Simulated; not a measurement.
# Mg2V4O8, PBE: a self-consistent calculation at fixed positions

Program: an electronic-structure code (development build), plane waves with its own PAW datasets. The cell is a known structure type with other elements put in, at an estimated volume. It was generated, and needn't be a real material.

## Input

Lengths are in Å, energies in eV and positions fractional. Keys for the starting density, mixing and convergence are left out.

```yaml
crystal:
  lattice:
    - [0.0, 4.23001227, 4.23001227]
    - [4.23001227, 0.0, 4.23001227]
    - [4.23001227, 4.23001227, 0.0]
  atoms:
    - { symbol: Mg, position: [0.125, 0.125, 0.125] }
    - { symbol: Mg, position: [0.875, 0.875, 0.875] }
    - { symbol: V, position: [0.5, 0.5, 0.5] }
    - { symbol: V, position: [0.0, 0.5, 0.5] }
    - { symbol: V, position: [0.5, 0.5, 0.0] }
    - { symbol: V, position: [0.5, 0.0, 0.5] }
    - { symbol: O, position: [0.262, 0.262, 0.262] }
    - { symbol: O, position: [0.286, 0.738, 0.738] }
    - { symbol: O, position: [0.262, 0.262, 0.714] }
    - { symbol: O, position: [0.738, 0.286, 0.738] }
    - { symbol: O, position: [0.714, 0.262, 0.262] }
    - { symbol: O, position: [0.738, 0.738, 0.738] }
    - { symbol: O, position: [0.262, 0.714, 0.262] }
    - { symbol: O, position: [0.738, 0.738, 0.286] }
kpoints:
  mp_grid: { grid: [4, 4, 4], shift: [0.0, 0.0, 0.0] }
magnetization:
  spin_polarized: true
scf:
  occupations: { method: gaussian, width: 0.2233 }
hamiltonian:
  pseudopotentials: { kind: paw }
  xc: pbe
basis:
  ecutwfc: 420
```

## Result

- Free energy: -20050.4290 eV per cell, -1432.1735 eV per atom (its zero depends on the PAW datasets)
- Energy extrapolated to zero smearing: -20050.3077 eV per cell
- Valence electrons: 120
- k-points at the start of the run: 36 (the crystal's symmetry wasn't imposed)
- Spin: collinear
- Total spin moment of the cell: about 0.0 μB

Electrons near each atom are the smooth valence density's integral over a sphere (radii in Å: Mg 1.40, V 1.40, O 0.95). The spheres may overlap, only waves up to 11 Å⁻¹ are summed, and the values aren't ionic charges. The spin moments are the program's own, from other spheres that don't overlap.

| Atom | Electrons | Spin moment, μB |
|---|---|---|
| Mg 1 | 9.59 | 0.00 |
| Mg 2 | 9.59 | 0.00 |
| V 3 | 12.85 | -1.35 |
| V 4 | 12.85 | -1.35 |
| V 5 | 12.85 | 1.35 |
| V 6 | 12.85 | 1.35 |
| O 7 | 5.76 | 0.00 |
| O 8 | 5.76 | 0.00 |
| O 9 | 5.76 | 0.00 |
| O 10 | 5.76 | 0.00 |
| O 11 | 5.76 | 0.00 |
| O 12 | 5.76 | 0.00 |
| O 13 | 5.76 | 0.00 |
| O 14 | 5.76 | 0.00 |

Long-wave Fourier components of the smooth valence density, as its integral over the cell times exp(-iG·r), in electrons:

| h k l | d, Å | Re | Im |
|---|---|---|---|
| 0 0 1 | 4.884 | -14.3 | 0.00 |
| 0 1 0 | 4.884 | -14.3 | 0.00 |
| 1 0 0 | 4.884 | -14.3 | 0.00 |
| 1 1 1 | 4.884 | 14.3 | 0.00 |
| 0 1 -1 | 2.991 | 15.0 | 0.00 |
| 1 0 -1 | 2.991 | 15.0 | 0.00 |
| 1 1 2 | 2.991 | -15.0 | 0.00 |
| 1 2 1 | 2.991 | -15.0 | 0.00 |
| 1 -1 0 | 2.991 | 15.0 | 0.00 |
| 2 1 1 | 2.991 | -15.0 | 0.00 |
| 0 1 2 | 2.551 | -22.8 | 0.00 |
| 0 2 1 | 2.551 | -22.8 | 0.00 |
| 1 0 2 | 2.551 | -22.8 | 0.00 |
| 1 1 -1 | 2.551 | 22.8 | 0.00 |

This state isn't known to be the ground state.
